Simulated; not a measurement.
# Cu2Ga2S4, r2SCAN: a self-consistent calculation at fixed positions

Program: an electronic-structure code (development build), plane waves with its own PAW datasets. The cell matches entry 9009928 of the Crystallography Open Database, at 0.963 times its volume per atom.

## Input

Lengths are in Å, energies in eV and positions fractional. Keys for the starting density, mixing and convergence are left out.

```yaml
crystal:
  lattice:
    - [-2.64195662, 2.64195662, 5.17430488]
    - [2.64195662, -2.64195662, 5.17430488]
    - [2.64195662, 2.64195662, -5.17430488]
  atoms:
    - { symbol: Cu, position: [0.0, 0.0, 0.0] }
    - { symbol: Cu, position: [0.75, 0.25, 0.5] }
    - { symbol: Ga, position: [0.5, 0.5, 0.0] }
    - { symbol: Ga, position: [0.25, 0.75, 0.5] }
    - { symbol: S, position: [0.375, 0.397, 0.522] }
    - { symbol: S, position: [0.603, 0.125, 0.978] }
    - { symbol: S, position: [0.875, 0.853, 0.478] }
    - { symbol: S, position: [0.147, 0.625, 0.022] }
kpoints:
  mp_grid: { grid: [4, 4, 5], shift: [0.5, 0.5, 0.0] }
magnetization:
  spin_polarized: false
scf:
  occupations: { method: fermi_dirac }
hamiltonian:
  pseudopotentials: { kind: paw }
  xc: r2scan
basis:
  ecutwfc: 500
```

## Result

- Free energy: -24471.5731 eV per cell, -3058.9466 eV per atom (its zero depends on the PAW datasets)
- Energy extrapolated to zero smearing: -24471.5731 eV per cell
- Valence electrons: 88
- k-points at the start of the run: 26
- Spin: not polarised

Electrons near each atom are the smooth valence density's integral over a sphere (radii in Å: Cu 1.40, Ga 1.40, S 1.32). The spheres may overlap, only waves up to 11 Å⁻¹ are summed, and the values aren't ionic charges.

| Atom | Electrons |
|---|---|
| Cu 1 | 18.73 |
| Cu 2 | 18.73 |
| Ga 3 | 12.70 |
| Ga 4 | 12.70 |
| S 5 | 5.59 |
| S 6 | 5.59 |
| S 7 | 5.59 |
| S 8 | 5.59 |

Long-wave Fourier components of the smooth valence density, as its integral over the cell times exp(-iG·r), in electrons:

| h k l | d, Å | Re | Im |
|---|---|---|---|
| 0 1 0 | 4.706 | 5.19 | -5.19 |
| 0 1 -1 | 4.706 | 5.19 | 5.19 |
| 1 0 0 | 4.706 | 5.19 | 5.19 |
| 1 0 -1 | 4.706 | 5.19 | -5.19 |
| 0 2 -1 | 3.029 | 47.5 | -10.7 |
| 1 1 0 | 3.029 | 47.5 | 10.7 |
| 1 1 -2 | 3.029 | 47.5 | 10.7 |
| 2 0 -1 | 3.029 | 47.5 | -10.7 |
| 2 1 -2 | 2.889 | 6.05 | 6.05 |
| 1 2 -2 | 2.889 | 6.05 | -6.05 |
| 1 2 -1 | 2.889 | 6.05 | 6.05 |
| 2 1 -1 | 2.889 | 6.05 | -6.05 |
| 1 -1 1 | 2.642 | 36.3 | 0.00 |
| 1 -1 -1 | 2.642 | 36.3 | 0.00 |

This state isn't known to be the ground state.
